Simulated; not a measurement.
# BaAg2Pd2, r2SCAN: a self-consistent calculation at fixed positions

Program: an electronic-structure code (development build), plane waves with its own PAW datasets. The cell is a known structure type with other elements put in, then strained and with its atoms displaced. It was generated, and needn't be a real material.

## Input

Lengths are in Å, energies in eV and positions fractional. Keys for the starting density, mixing and convergence are left out.

```yaml
crystal:
  lattice:
    - [0.120493, 4.470414, 0.004411]
    - [4.651176, 0.120493, -0.075618]
    - [2.475108, 2.290246, -5.351422]
  atoms:
    - { symbol: Ba, position: [0.993909, 0.001281, 0.990075] }
    - { symbol: Ag, position: [0.711806, 0.200797, 0.525573] }
    - { symbol: Ag, position: [0.279222, 0.750691, 0.486595] }
    - { symbol: Pd, position: [0.349872, 0.366399, 0.232061] }
    - { symbol: Pd, position: [0.615205, 0.612252, 0.770058] }
kpoints:
  mp_grid: { grid: [5, 4, 4], shift: [0.5, 0.0, 0.5] }
magnetization:
  spin_polarized: false
scf:
  occupations: { method: fermi_dirac }
  lower_state_search: "off"
hamiltonian:
  pseudopotentials: { kind: paw }
  xc: r2scan
basis:
  ecutwfc: 500
```

## Result

- Free energy: -35144.7451 eV per cell, -7028.9490 eV per atom (its zero depends on the PAW datasets)
- Energy extrapolated to zero smearing: -35144.7117 eV per cell
- Valence electrons: 84
- k-points at the start of the run: 40
- Spin: not polarised

Electrons near each atom are the smooth valence density's integral over a sphere (radii in Å: Ba 1.40, Ag 1.40, Pd 1.40). The spheres may overlap, only waves up to 11 Å⁻¹ are summed, and the values aren't ionic charges.

| Atom | Electrons |
|---|---|
| Ba 1 | 7.37 |
| Ag 2 | 18.17 |
| Ag 3 | 18.15 |
| Pd 4 | 17.39 |
| Pd 5 | 17.45 |

Long-wave Fourier components of the smooth valence density, as its integral over the cell times exp(-iG·r), in electrons:

| h k l | d, Å | Re | Im |
|---|---|---|---|
| 0 0 1 | 5.314 | -22.3 | 1.65 |
| 0 1 1 | 4.308 | -18.0 | -1.18 |
| 0 1 0 | 4.205 | -10.3 | -0.70 |
| 1 0 0 | 4.122 | -20.0 | -2.08 |
| 1 0 1 | 4.112 | -15.0 | -1.87 |
| 1 1 1 | 3.308 | 2.54 | 0.86 |
| 1 -1 0 | 3.137 | 1.95 | 4.44 |
| 0 1 2 | 2.863 | 12.8 | 0.84 |
| 1 1 2 | 2.835 | 32.9 | 3.94 |
| 1 1 0 | 2.782 | 24.1 | 3.96 |
| 1 0 -1 | 2.780 | 25.0 | 2.12 |
| 0 1 -1 | 2.773 | 9.71 | -0.47 |
| 1 0 2 | 2.771 | 14.1 | 1.44 |
| 1 -1 -1 | 2.731 | 27.1 | -1.96 |

This state isn't known to be the ground state.
